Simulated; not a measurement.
# LaBi2O4I, PBEsol: a self-consistent calculation at fixed positions

Program: an electronic-structure code (development build), plane waves with its own PAW datasets. The cell is strained, with displaced atoms. It was generated, and needn't be a real material.

## Input

Lengths are in Å, energies in eV and positions fractional. Keys for the starting density, mixing and convergence are left out.

```yaml
crystal:
  lattice:
    - [4.207625, -0.036244, -0.002444]
    - [-0.036244, 4.041376, 0.089806]
    - [-0.005897, 0.216736, 9.944696]
  atoms:
    - { symbol: La, position: [0.998632, 0.019099, 0.010342] }
    - { symbol: Bi, position: [0.482896, 0.506897, 0.745322] }
    - { symbol: Bi, position: [0.487577, 0.500341, 0.262234] }
    - { symbol: O, position: [0.528121, 0.955707, 0.832332] }
    - { symbol: O, position: [0.988253, 0.531183, 0.853758] }
    - { symbol: O, position: [0.475926, 0.984813, 0.141267] }
    - { symbol: O, position: [0.994685, 0.56458, 0.165887] }
    - { symbol: I, position: [0.986093, 7.8e-05, 0.49052] }
kpoints:
  mp_grid: { grid: [4, 5, 2], shift: [0.0, 0.0, 0.5] }
magnetization:
  spin_polarized: false
scf:
  occupations: { method: cold, width: 0.0326 }
  lower_state_search: "off"
hamiltonian:
  pseudopotentials: { kind: paw }
  xc: pbesol
basis:
  ecutwfc: 420
```

## Result

- Free energy: -40325.1275 eV per cell, -5040.6409 eV per atom (its zero depends on the PAW datasets)
- Energy extrapolated to zero smearing: -40325.1275 eV per cell
- Valence electrons: 82
- k-points at the start of the run: 20
- Spin: not polarised

Electrons near each atom are the smooth valence density's integral over a sphere (radii in Å: La 1.40, Bi 1.40, O 0.95, I 1.40). The spheres may overlap, only waves up to 11 Å⁻¹ are summed, and the values aren't ionic charges.

| Atom | Electrons |
|---|---|
| La 1 | 8.20 |
| Bi 2 | 12.72 |
| Bi 3 | 12.58 |
| O 4 | 5.64 |
| O 5 | 5.58 |
| O 6 | 5.61 |
| O 7 | 5.62 |
| I 8 | 15.07 |

Long-wave Fourier components of the smooth valence density, as the integral over the cell of the density times exp(-iG·r), in electrons:

| h k l | d, Å | Re | Im |
|---|---|---|---|
| 0 0 1 | 9.937 | 5.38 | -1.38 |
| 0 0 2 | 4.969 | -9.72 | 1.66 |
| 1 0 0 | 4.207 | -1.20 | -0.02 |
| 0 1 0 | 4.038 | -1.15 | 4.71 |
| 1 0 -1 | 3.875 | -4.08 | 1.31 |
| 1 0 1 | 3.873 | -6.44 | -2.59 |
| 0 1 1 | 3.800 | -5.42 | 1.28 |
| 0 1 -1 | 3.685 | -4.77 | 2.64 |
| 0 0 3 | 3.312 | -21.7 | -3.66 |
| 1 0 -2 | 3.212 | 33.0 | 1.12 |
| 1 0 2 | 3.210 | 29.7 | 2.99 |
| 0 1 2 | 3.203 | 31.7 | -4.22 |
| 0 1 -2 | 3.068 | 30.3 | -1.27 |
| 1 -1 0 | 2.939 | 12.1 | 1.73 |

This state isn't known to be the ground state.
